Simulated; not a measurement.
# CoO3Ca2, a composed functional: a self-consistent calculation at fixed positions

Program: an electronic-structure code (development build), plane waves with its own PAW datasets. The cell is strained, with displaced atoms. It was generated, and needn't be a real material.

## Input

Lengths are in Å, energies in eV and positions fractional. Keys for the starting density, mixing and convergence are left out.

```yaml
crystal:
  lattice:
    - [2.46665, 2.293865, 0.041009]
    - [2.481679, -2.309803, -0.086491]
    - [1.672714, -0.305319, -10.691103]
  atoms:
    - { symbol: Co, position: [0.707675, 0.665862, 0.486703] }
    - { symbol: O, position: [0.191834, 0.22883, 0.479442] }
    - { symbol: O, position: [0.834617, 0.833756, 0.319479] }
    - { symbol: Ca, position: [0.320466, 0.24823, 0.269117] }
    - { symbol: Ca, position: [0.132319, 0.145115, 0.7132] }
    - { symbol: O, position: [0.709737, 0.754894, 0.66459] }
kpoints:
  mp_grid: { grid: [5, 5, 2], shift: [0.0, 0.5, 0.0] }
magnetization:
  spin_polarized: false
scf:
  occupations: { method: fermi_dirac, width: 0.0103 }
  lower_state_search: "off"
hamiltonian:
  pseudopotentials: { kind: paw }
  xc:
    exchange: { pbe: { weight: 1.0, kappa: 0.724, mu: 0.1182 } }
    correlation: pbe
basis:
  ecutwfc: 420
```

## Result

- Free energy: -10341.2027 eV per cell, -1723.5338 eV per atom (its zero depends on the PAW datasets)
- Energy extrapolated to zero smearing: -10341.1995 eV per cell
- Valence electrons: 55
- k-points at the start of the run: 26
- Spin: not polarised

Electrons near each atom are the smooth valence density's integral over a sphere (radii in Å: Co 1.39, O 0.95, Ca 1.40). The spheres may overlap, only waves up to 11 Å⁻¹ are summed, and the values aren't ionic charges.

| Atom | Electrons |
|---|---|
| Co 1 | 16.65 |
| O 2 | 5.47 |
| O 3 | 5.66 |
| Ca 4 | 8.69 |
| Ca 5 | 8.61 |
| O 6 | 5.61 |

Long-wave Fourier components of the smooth valence density, as its integral over the cell times exp(-iG·r), in electrons:

| h k l | d, Å | Re | Im |
|---|---|---|---|
| 0 0 1 | 10.663 | -31.2 | -2.60 |
| 0 0 2 | 5.332 | -0.72 | 1.66 |
| 0 0 3 | 3.554 | -1.11 | -2.58 |
| 1 0 0 | 3.351 | 1.01 | 7.01 |
| 0 1 0 | 3.343 | 0.40 | 4.65 |
| 0 1 1 | 3.339 | 2.56 | -6.97 |
| 1 0 1 | 3.265 | -0.17 | -7.13 |
| 1 0 -1 | 3.134 | 1.52 | -13.5 |
| 0 1 -1 | 3.060 | 5.20 | -10.4 |
| 0 1 2 | 3.049 | -10.7 | 10.3 |
| 1 0 2 | 2.934 | -4.34 | 12.0 |
| 1 0 -2 | 2.750 | -2.81 | 11.0 |
| 0 0 4 | 2.666 | 19.4 | 6.99 |
| 0 1 -2 | 2.656 | -9.22 | 11.1 |

This state isn't known to be the ground state.
